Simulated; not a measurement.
# Au4Br3Al, PBE: a self-consistent calculation at fixed positions

Program: an electronic-structure code (development build), plane waves with its own PAW datasets. The cell is a crystal's, with a point defect. It was generated, and needn't be a real material.

## Input

Lengths are in Å, energies in eV and positions fractional. Keys for the starting density, mixing and convergence are left out.

```yaml
crystal:
  lattice:
    - [-3.380252, 3.332099, 4.560592]
    - [3.269965, -3.33099, 4.477033]
    - [3.446614, 3.397352, -4.559761]
  atoms:
    - { symbol: Au, position: [0.026695, 0.006975, 0.008003] }
    - { symbol: Au, position: [0.001312, 0.493248, 0.001378] }
    - { symbol: Au, position: [0.513063, 0.021014, 0.516079] }
    - { symbol: Au, position: [0.998925, 0.004179, 0.504175] }
    - { symbol: Br, position: [0.411582, 0.173774, 0.229436] }
    - { symbol: Al, position: [0.209736, 0.433784, 0.770365] }
    - { symbol: Br, position: [0.569639, 0.824237, 0.762277] }
    - { symbol: Br, position: [0.818872, 0.557282, 0.248757] }
kpoints:
  mp_grid: { grid: [4, 4, 4], shift: [0.0, 0.5, 0.5] }
magnetization:
  spin_polarized: false
scf:
  occupations: { method: cold, width: 0.0309 }
  lower_state_search: "off"
hamiltonian:
  pseudopotentials: { kind: paw }
  xc: pbe
basis:
  ecutwfc: 420
```

## Result

- Free energy: -61481.7348 eV per cell, -7685.2169 eV per atom (its zero depends on the PAW datasets)
- Energy extrapolated to zero smearing: -61481.7348 eV per cell
- Valence electrons: 100
- k-points at the start of the run: 32
- Spin: not polarised

Electrons near each atom are the smooth valence density's integral over a sphere (radii in Å: Au 1.40, Br 1.40, Al 1.40). The spheres may overlap, only waves up to 11 Å⁻¹ are summed, and the values aren't ionic charges.

| Atom | Electrons |
|---|---|
| Au 1 | 18.10 |
| Au 2 | 17.90 |
| Au 3 | 17.85 |
| Au 4 | 17.92 |
| Br 5 | 6.66 |
| Al 6 | 2.02 |
| Br 7 | 6.18 |
| Br 8 | 6.29 |

Long-wave Fourier components of the smooth valence density, as its integral over the cell times exp(-iG·r), in electrons:

| h k l | d, Å | Re | Im |
|---|---|---|---|
| 1 0 -1 | 5.454 | 30.0 | -0.45 |
| 1 0 0 | 5.398 | 25.7 | 1.16 |
| 0 1 -1 | 5.395 | -25.4 | -3.86 |
| 0 1 0 | 5.327 | 30.4 | -2.83 |
| 0 0 1 | 4.800 | 1.26 | -2.35 |
| 1 -1 0 | 4.706 | 0.00 | -4.75 |
| 1 1 -1 | 4.518 | -2.35 | -7.29 |
| 1 -1 1 | 3.364 | -11.1 | -2.33 |
| 1 -1 -1 | 3.357 | 10.2 | 0.63 |
| 1 1 -2 | 3.318 | 7.45 | 0.66 |
| 2 0 -1 | 3.288 | -8.49 | -5.64 |
| 1 1 0 | 3.262 | -8.03 | -3.04 |
| 0 2 -1 | 3.231 | 7.49 | 5.24 |
| 1 0 -2 | 2.890 | 26.2 | -3.49 |

This state isn't known to be the ground state.
